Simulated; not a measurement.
# S2KNi2Mg2Si2Ce, LDA +U: a self-consistent calculation at fixed positions

Program: an electronic-structure code (development build), plane waves with its own PAW datasets. The cell is a stack of two films. It was generated, and needn't be a real material.

## Input

Lengths are in Å, energies in eV and positions fractional. Keys for the starting density, mixing and convergence are left out.

```yaml
crystal:
  lattice:
    - [4.072524, -0.006575, 0.009396]
    - [0.006575, -4.046183, -0.006957]
    - [0.03094, 0.02291, 13.275833]
  atoms:
    - { symbol: S, position: [0.48501, 0.805891, 0.181757] }
    - { symbol: S, position: [0.96768, 0.337364, 0.397213] }
    - { symbol: K, position: [0.965677, 0.328303, 0.062445] }
    - { symbol: Ni, position: [0.490212, 0.29909, 0.285934] }
    - { symbol: Ni, position: [0.974974, 0.801972, 0.267939] }
    - { symbol: Mg, position: [0.609572, 0.769741, 0.522977] }
    - { symbol: Mg, position: [0.125526, 0.2434, 0.524303] }
    - { symbol: Si, position: [0.645941, 0.267007, 0.883463] }
    - { symbol: Si, position: [0.66264, 0.260537, 0.649399] }
    - { symbol: Ce, position: [0.153838, 0.756187, 0.782683] }
kpoints:
  mp_grid: { grid: [5, 5, 2], shift: [0.0, 0.0, 0.0] }
magnetization:
  spin_polarized: false
scf:
  occupations: { method: fermi_dirac }
hamiltonian:
  pseudopotentials: { kind: paw }
  xc: lda
  hubbard:
    projectors: all-electron-ortho-atomic
    sites:
      - { species: Ce, l: f, u: 6.67, j: 0.99 }
      - { species: Ni, l: d, u: 2.25, j: 0.44 }
basis:
  ecutwfc: 420
```

## Result

- Free energy: -26194.9395 eV per cell, -2619.4940 eV per atom (its zero depends on the PAW datasets)
- Energy extrapolated to zero smearing: -26194.7597 eV per cell
- Valence electrons: 97
- k-points at the start of the run: 26
- Spin: not polarised

Electrons near each atom are the smooth valence density's integral over a sphere (radii in Å: S 1.32, K 1.40, Ni 1.38, Mg 1.40, Si 1.40, Ce 1.40). The spheres may overlap, only waves up to 11 Å⁻¹ are summed, and the values aren't ionic charges.

| Atom | Electrons |
|---|---|
| S 1 | 5.29 |
| S 2 | 5.57 |
| K 3 | 7.90 |
| Ni 4 | 17.39 |
| Ni 5 | 17.46 |
| Mg 6 | 9.00 |
| Mg 7 | 9.94 |
| Si 8 | 3.02 |
| Si 9 | 3.23 |
| Ce 10 | 9.18 |

Eigenvalues of the Hubbard occupation matrices (for one spin):

- Ni 4 3d: 0.84 0.89 0.90 0.92 0.94
- Ni 5 3d: 0.83 0.89 0.90 0.92 0.94
- Ce 10 4f: 0.00 0.00 0.01 0.01 0.01 0.01 0.40

Long-wave Fourier components of the smooth valence density, as its integral over the cell times exp(-iG·r), in electrons:

| h k l | d, Å | Re | Im |
|---|---|---|---|
| 0 0 1 | 13.276 | -16.6 | -27.3 |
| 0 0 2 | 6.638 | -20.2 | 5.32 |
| 0 0 3 | 4.425 | -3.31 | 22.0 |
| 1 0 0 | 4.072 | 6.99 | 0.46 |
| 0 1 0 | 4.046 | -2.19 | -2.83 |
| 1 0 1 | 3.898 | 8.75 | 0.74 |
| 1 0 -1 | 3.888 | -1.32 | -0.59 |
| 0 1 -1 | 3.874 | 2.62 | 0.81 |
| 0 1 1 | 3.867 | -5.44 | 2.74 |
| 1 0 2 | 3.478 | 4.29 | 2.96 |
| 1 0 -2 | 3.464 | 1.17 | 3.57 |
| 0 1 -2 | 3.460 | -4.77 | -10.3 |
| 0 1 2 | 3.450 | -0.56 | -13.9 |
| 0 0 4 | 3.319 | 31.7 | -29.3 |

This state isn't known to be the ground state.
